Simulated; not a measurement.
# Ba2F2I2, r2SCAN: a self-consistent calculation at fixed positions

Program: an electronic-structure code (development build), plane waves with its own PAW datasets. The cell is a known structure type with other elements put in, then strained and with its atoms displaced. It was generated, and needn't be a real material.

## Input

Lengths are in Å, energies in eV and positions fractional. Keys for the starting density, mixing and convergence are left out.

```yaml
crystal:
  lattice:
    - [4.730925, -0.000174, 0.000183]
    - [-0.000174, 4.733261, 0.000176]
    - [0.0003, 0.000289, 7.779494]
  atoms:
    - { symbol: Ba, position: [0.221332, 0.254834, 0.191042] }
    - { symbol: Ba, position: [0.836009, 0.736454, 0.768396] }
    - { symbol: F, position: [0.759867, 0.2147, 0.015442] }
    - { symbol: F, position: [0.147219, 0.730325, 0.015928] }
    - { symbol: I, position: [0.218692, 0.297616, 0.646986] }
    - { symbol: I, position: [0.857418, 0.726727, 0.359589] }
kpoints:
  mp_grid: { grid: [4, 4, 3], shift: [0.0, 0.0, 0.0] }
magnetization:
  spin_polarized: false
scf:
  occupations: { method: fermi_dirac }
  lower_state_search: "off"
hamiltonian:
  pseudopotentials: { kind: paw }
  xc: r2scan
basis:
  ecutwfc: 500
```

## Result

- Free energy: -28615.5754 eV per cell, -4769.2626 eV per atom (its zero depends on the PAW datasets)
- Energy extrapolated to zero smearing: -28615.5754 eV per cell
- Valence electrons: 68
- k-points at the start of the run: 26
- Spin: not polarised

Electrons near each atom are the smooth valence density's integral over a sphere (radii in Å: Ba 1.40, F 0.96, I 1.40). The spheres may overlap, only waves up to 11 Å⁻¹ are summed, and the values aren't ionic charges.

| Atom | Electrons |
|---|---|
| Ba 1 | 7.34 |
| Ba 2 | 7.41 |
| F 3 | 6.70 |
| F 4 | 6.73 |
| I 5 | 15.25 |
| I 6 | 15.26 |

Long-wave Fourier components of the smooth valence density, as the integral over the cell of the density times exp(-iG·r), in electrons:

| h k l | d, Å | Re | Im |
|---|---|---|---|
| 0 0 1 | 7.779 | -1.76 | -0.48 |
| 0 1 0 | 4.733 | -6.05 | 0.56 |
| 1 0 0 | 4.731 | 19.8 | -2.11 |
| 0 1 1 | 4.044 | 13.1 | -3.81 |
| 0 1 -1 | 4.043 | -5.24 | 0.00 |
| 1 0 1 | 4.042 | 6.57 | -1.61 |
| 1 0 -1 | 4.042 | -9.94 | 3.81 |
| 0 0 2 | 3.890 | -2.08 | -4.43 |
| 1 -1 0 | 3.346 | 13.9 | -5.69 |
| 1 1 0 | 3.346 | -18.4 | 13.0 |
| 1 -1 1 | 3.074 | -25.8 | 3.12 |
| 1 -1 -1 | 3.074 | -11.5 | -1.81 |
| 1 1 1 | 3.074 | 21.5 | -1.34 |
| 1 1 -1 | 3.074 | 18.3 | 3.03 |

This state isn't known to be the ground state.
